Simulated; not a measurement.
# RbIO3, r2SCAN0: a self-consistent calculation at fixed positions

Program: an electronic-structure code (development build), plane waves with its own PAW datasets. The cell matches entry 5910051 of the Crystallography Open Database, at 1.019 times its volume per atom.

## Input

Lengths are in Å, energies in eV and positions fractional. Keys for the starting density, mixing and convergence are left out.

```yaml
crystal:
  lattice:
    - [4.54827, 0.0, 0.0]
    - [0.0, 4.54827, 0.0]
    - [0.0, 0.0, 4.54827]
  atoms:
    - { symbol: Rb, position: [0.0, 0.0, 0.0] }
    - { symbol: I, position: [0.5, 0.5, 0.5] }
    - { symbol: O, position: [0.5, 0.5, 0.0] }
    - { symbol: O, position: [0.0, 0.5, 0.5] }
    - { symbol: O, position: [0.5, 0.0, 0.5] }
kpoints:
  mp_grid: { grid: [2, 2, 2], shift: [0, 0, 0] }
magnetization:
  spin_polarized: false
scf:
  occupations: { method: fermi_dirac }
hamiltonian:
  pseudopotentials: { kind: paw }
  xc: r2scan0
basis:
  ecutwfc: 500
```

## Result

The hybrid ran on the mesh above. Its free energy and density were then corrected to a 4×4×4 mesh, by adding the change that an r2SCAN run showed between the two meshes.

- Free energy: -12502.9265 eV per cell, -2500.5853 eV per atom (its zero depends on the PAW datasets)
- Valence electrons: 44
- k-points at the start of the run: 4
- Spin: not polarised

Electrons near each atom are the smooth valence density's integral over a sphere (radii in Å: Rb 1.40, I 1.40, O 0.95). The spheres may overlap, only waves up to 11 Å⁻¹ are summed, and the values aren't ionic charges.

| Atom | Electrons |
|---|---|
| Rb 1 | 7.45 |
| I 2 | 14.56 |
| O 3 | 5.51 |
| O 4 | 5.51 |
| O 5 | 5.51 |

Long-wave Fourier components of the smooth valence density, as the integral over the cell of the density times exp(-iG·r), in electrons:

| h k l | d, Å | Re | Im |
|---|---|---|---|
| 0 0 1 | 4.548 | -11.9 | 0.00 |
| 0 1 0 | 4.548 | -11.9 | 0.00 |
| 1 0 0 | 4.548 | -11.9 | 0.00 |
| 0 1 1 | 3.216 | 10.1 | 0.00 |
| 0 1 -1 | 3.216 | 10.1 | 0.00 |
| 1 0 1 | 3.216 | 10.1 | 0.00 |
| 1 0 -1 | 3.216 | 10.1 | 0.00 |
| 1 1 0 | 3.216 | 10.1 | 0.00 |
| 1 -1 0 | 3.216 | 10.1 | 0.00 |
| 1 1 1 | 2.626 | 6.80 | 0.00 |
| 1 1 -1 | 2.626 | 6.80 | 0.00 |
| 1 -1 1 | 2.626 | 6.80 | 0.00 |
| 1 -1 -1 | 2.626 | 6.80 | 0.00 |
| 0 0 2 | 2.274 | 20.6 | 0.00 |

This state isn't known to be the ground state.
